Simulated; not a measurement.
# Fe6O2Te6, PBE: a self-consistent calculation at fixed positions

Program: an electronic-structure code (development build), plane waves with its own PAW datasets. The cell is a known structure type with other elements put in, then strained and with its atoms displaced. It was generated, and needn't be a real material.

## Input

Lengths are in Å, energies in eV and positions fractional. Keys for the starting density, mixing and convergence are left out.

```yaml
crystal:
  lattice:
    - [9.151033, 0.003774, 0.000887]
    - [-4.572248, 7.57235, 0.073883]
    - [0.000401, 0.038764, 4.079423]
  atoms:
    - { symbol: Fe, position: [0.162133, 0.141573, 0.246729] }
    - { symbol: Fe, position: [0.021814, 0.173158, 0.74338] }
    - { symbol: Fe, position: [0.852499, 0.020234, 0.236254] }
    - { symbol: Fe, position: [0.821567, 0.844134, 0.756341] }
    - { symbol: Fe, position: [0.987559, 0.840672, 0.246968] }
    - { symbol: Fe, position: [0.15173, 0.983407, 0.750685] }
    - { symbol: O, position: [0.664616, 0.332105, 0.248054] }
    - { symbol: O, position: [0.326312, 0.665093, 0.753085] }
    - { symbol: Te, position: [0.048245, 0.354952, 0.252715] }
    - { symbol: Te, position: [0.692476, 0.045591, 0.752938] }
    - { symbol: Te, position: [0.646588, 0.696105, 0.238678] }
    - { symbol: Te, position: [0.948018, 0.643231, 0.753659] }
    - { symbol: Te, position: [0.313365, 0.95374, 0.249163] }
    - { symbol: Te, position: [0.358841, 0.310987, 0.752074] }
kpoints:
  mp_grid: { grid: [3, 3, 5], shift: [0.0, 0.0, 0.5] }
magnetization:
  spin_polarized: false
scf:
  occupations: { method: fermi_dirac }
  lower_state_search: "off"
hamiltonian:
  pseudopotentials: { kind: paw }
  xc: pbe
basis:
  ecutwfc: 420
```

## Result

- Free energy: -69889.6949 eV per cell, -4992.1211 eV per atom (its zero depends on the PAW datasets)
- Energy extrapolated to zero smearing: -69889.3696 eV per cell
- Valence electrons: 204
- k-points at the start of the run: 23
- Spin: not polarised

Electrons near each atom are the smooth valence density's integral over a sphere (radii in Å: Fe 1.40, O 0.95, Te 1.40). The spheres may overlap, only waves up to 11 Å⁻¹ are summed, and the values aren't ionic charges.

| Atom | Electrons |
|---|---|
| Fe 1 | 16.25 |
| Fe 2 | 16.18 |
| Fe 3 | 16.30 |
| Fe 4 | 16.22 |
| Fe 5 | 16.21 |
| Fe 6 | 16.22 |
| O 7 | 5.25 |
| O 8 | 5.25 |
| Te 9 | 14.13 |
| Te 10 | 14.07 |
| Te 11 | 14.15 |
| Te 12 | 14.09 |
| Te 13 | 14.02 |
| Te 14 | 14.07 |

Long-wave Fourier components of the smooth valence density, as its integral over the cell times exp(-iG·r), in electrons:

| h k l | d, Å | Re | Im |
|---|---|---|---|
| 1 0 0 | 7.835 | 55.6 | 0.29 |
| 1 -1 0 | 7.830 | 56.5 | 0.75 |
| 0 1 0 | 7.573 | 56.7 | -0.06 |
| 2 -1 0 | 4.575 | -5.54 | 1.70 |
| 1 1 0 | 4.422 | -5.83 | -1.77 |
| 1 -2 0 | 4.419 | -4.30 | -0.74 |
| 0 0 1 | 4.079 | 3.19 | 0.08 |
| 2 0 0 | 3.918 | -5.40 | -1.82 |
| 2 -2 0 | 3.915 | -5.05 | 0.17 |
| 0 2 0 | 3.787 | -3.64 | 0.52 |
| 1 0 1 | 3.633 | 0.02 | 0.65 |
| 1 -1 -1 | 3.632 | 2.30 | 0.21 |
| 0 1 1 | 3.620 | 0.56 | -0.72 |
| 1 0 -1 | 3.603 | 0.21 | 3.13 |

This state isn't known to be the ground state.
